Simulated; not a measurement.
# FLi2Au, PBE: a self-consistent calculation at fixed positions

Program: an electronic-structure code (development build), plane waves with its own PAW datasets. The cell is a known structure type with other elements put in, then strained and with its atoms displaced. It was generated, and needn't be a real material.

## Input

Lengths are in Å, energies in eV and positions fractional. Keys for the starting density, mixing and convergence are left out.

```yaml
crystal:
  lattice:
    - [0.005325, 2.96643, 2.9697]
    - [2.973654, 0.002281, 2.972744]
    - [2.981152, 2.976972, -0.005217]
  atoms:
    - { symbol: F, position: [0.052679, 0.947024, 0.009086] }
    - { symbol: Li, position: [0.260148, 0.264033, 0.206235] }
    - { symbol: Au, position: [0.711124, 0.78621, 0.751793] }
    - { symbol: Li, position: [0.448578, 0.50631, 0.48769] }
kpoints:
  mp_grid: { grid: [5, 5, 5], shift: [0.5, 0.5, 0.0] }
magnetization:
  spin_polarized: false
scf:
  occupations: { method: fermi_dirac }
  lower_state_search: "off"
hamiltonian:
  pseudopotentials: { kind: paw }
  xc: pbe
basis:
  ecutwfc: 420
```

## Result

- Free energy: -14367.4225 eV per cell, -3591.8556 eV per atom (its zero depends on the PAW datasets)
- Energy extrapolated to zero smearing: -14367.4216 eV per cell
- Valence electrons: 32
- k-points at the start of the run: 63
- Spin: not polarised

Electrons near each atom are the smooth valence density's integral over a sphere (radii in Å: F 0.96, Li 1.40, Au 1.40). The spheres may overlap, only waves up to 11 Å⁻¹ are summed, and the values aren't ionic charges.

| Atom | Electrons |
|---|---|
| F 1 | 6.64 |
| Li 2 | 2.60 |
| Au 3 | 17.90 |
| Li 4 | 3.01 |

Long-wave Fourier components of the smooth valence density, as its integral over the cell times exp(-iG·r), in electrons:

| h k l | d, Å | Re | Im |
|---|---|---|---|
| 0 0 1 | 3.442 | 4.50 | 10.8 |
| 1 1 1 | 3.434 | 3.73 | -12.2 |
| 0 1 0 | 3.430 | 6.28 | 12.8 |
| 1 0 0 | 3.426 | 0.37 | 8.23 |
| 0 1 1 | 2.975 | -6.02 | 3.92 |
| 1 1 0 | 2.974 | -6.22 | 0.64 |
| 1 0 1 | 2.970 | -6.36 | -4.35 |
| 1 1 2 | 2.107 | 14.6 | 0.74 |
| 0 1 -1 | 2.105 | 14.3 | -0.80 |
| 1 0 -1 | 2.104 | 14.3 | 0.68 |
| 1 2 1 | 2.102 | 14.5 | -0.02 |
| 2 1 1 | 2.099 | 14.0 | 1.39 |
| 1 -1 0 | 2.097 | 13.0 | 1.50 |
| 0 1 2 | 1.796 | -0.01 | -3.75 |

This state isn't known to be the ground state.
